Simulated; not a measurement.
# O8C4H4, r2SCAN: a self-consistent calculation at fixed positions

Program: an electronic-structure code (development build), plane waves with its own PAW datasets. The cell is strained, with displaced atoms. It was generated, and needn't be a real material.

## Input

Lengths are in Å, energies in eV and positions fractional. Keys for the starting density, mixing and convergence are left out.

```yaml
crystal:
  lattice:
    - [5.290707, -0.054085, 0.061256]
    - [-0.060458, 5.821319, 0.044643]
    - [-2.316855, 0.060637, 4.888955]
  atoms:
    - { symbol: O, position: [0.33372, 0.592121, 0.187025] }
    - { symbol: O, position: [0.68907, 0.108908, 0.315249] }
    - { symbol: O, position: [0.679243, 0.397805, 0.832457] }
    - { symbol: O, position: [0.319798, 0.908201, 0.667518] }
    - { symbol: O, position: [0.18722, 0.387052, 0.796437] }
    - { symbol: O, position: [0.818588, 0.87813, 0.68424] }
    - { symbol: O, position: [0.81431, 0.595811, 0.199455] }
    - { symbol: O, position: [0.158875, 0.108256, 0.292538] }
    - { symbol: C, position: [0.341858, 0.499051, 0.98682] }
    - { symbol: C, position: [0.647954, 0.985275, 0.502211] }
    - { symbol: C, position: [0.64611, 0.505985, 0.995226] }
    - { symbol: C, position: [0.360661, 0.001138, 0.488738] }
    - { symbol: H, position: [0.003268, 0.387508, 0.794852] }
    - { symbol: H, position: [0.99134, 0.89939, 0.690231] }
    - { symbol: H, position: [0.990647, 0.595145, 0.191999] }
    - { symbol: H, position: [0.008535, 0.111683, 0.301281] }
kpoints:
  mp_grid: { grid: [4, 3, 4], shift: [0.0, 0.5, 0.5] }
magnetization:
  spin_polarized: false
scf:
  occupations: { method: fermi_dirac }
  lower_state_search: "off"
hamiltonian:
  pseudopotentials: { kind: paw }
  xc: r2scan
basis:
  ecutwfc: 500
```

## Result

- Free energy: -5611.8991 eV per cell, -350.7437 eV per atom (its zero depends on the PAW datasets)
- Energy extrapolated to zero smearing: -5611.8991 eV per cell
- Valence electrons: 68
- k-points at the start of the run: 24
- Spin: not polarised

Electrons near each atom are the smooth valence density's integral over a sphere (radii in Å: O 0.95, C 1.06, H 0.66). The spheres may overlap, only waves up to 11 Å⁻¹ are summed, and the values aren't ionic charges.

| Atom | Electrons |
|---|---|
| O 1 | 5.97 |
| O 2 | 5.86 |
| O 3 | 6.12 |
| O 4 | 6.06 |
| O 5 | 6.23 |
| O 6 | 6.31 |
| O 7 | 6.26 |
| O 8 | 6.25 |
| C 9 | 5.86 |
| C 10 | 5.71 |
| C 11 | 6.20 |
| C 12 | 5.75 |
| H 13 | 1.03 |
| H 14 | 1.21 |
| H 15 | 1.09 |
| H 16 | 1.54 |

Long-wave Fourier components of the smooth valence density, as its integral over the cell times exp(-iG·r), in electrons:

| h k l | d, Å | Re | Im |
|---|---|---|---|
| 0 1 0 | 5.820 | -0.67 | -0.68 |
| 0 0 1 | 4.915 | -0.42 | -0.75 |
| 1 0 0 | 4.807 | -4.55 | 0.66 |
| 1 0 -1 | 4.503 | -1.29 | 0.74 |
| 0 1 1 | 3.784 | -23.4 | -1.36 |
| 1 -1 0 | 3.729 | 2.25 | 0.41 |
| 0 1 -1 | 3.727 | -22.0 | -1.09 |
| 1 1 0 | 3.684 | -0.32 | -1.07 |
| 1 -1 -1 | 3.606 | 5.36 | -0.87 |
| 1 1 -1 | 3.518 | 7.73 | 1.48 |
| 0 2 0 | 2.910 | 17.6 | 0.44 |
| 1 0 1 | 2.886 | 0.20 | -0.34 |
| 1 0 -2 | 2.690 | -4.60 | 0.85 |
| 2 0 -1 | 2.637 | 0.03 | -0.03 |

This state isn't known to be the ground state.
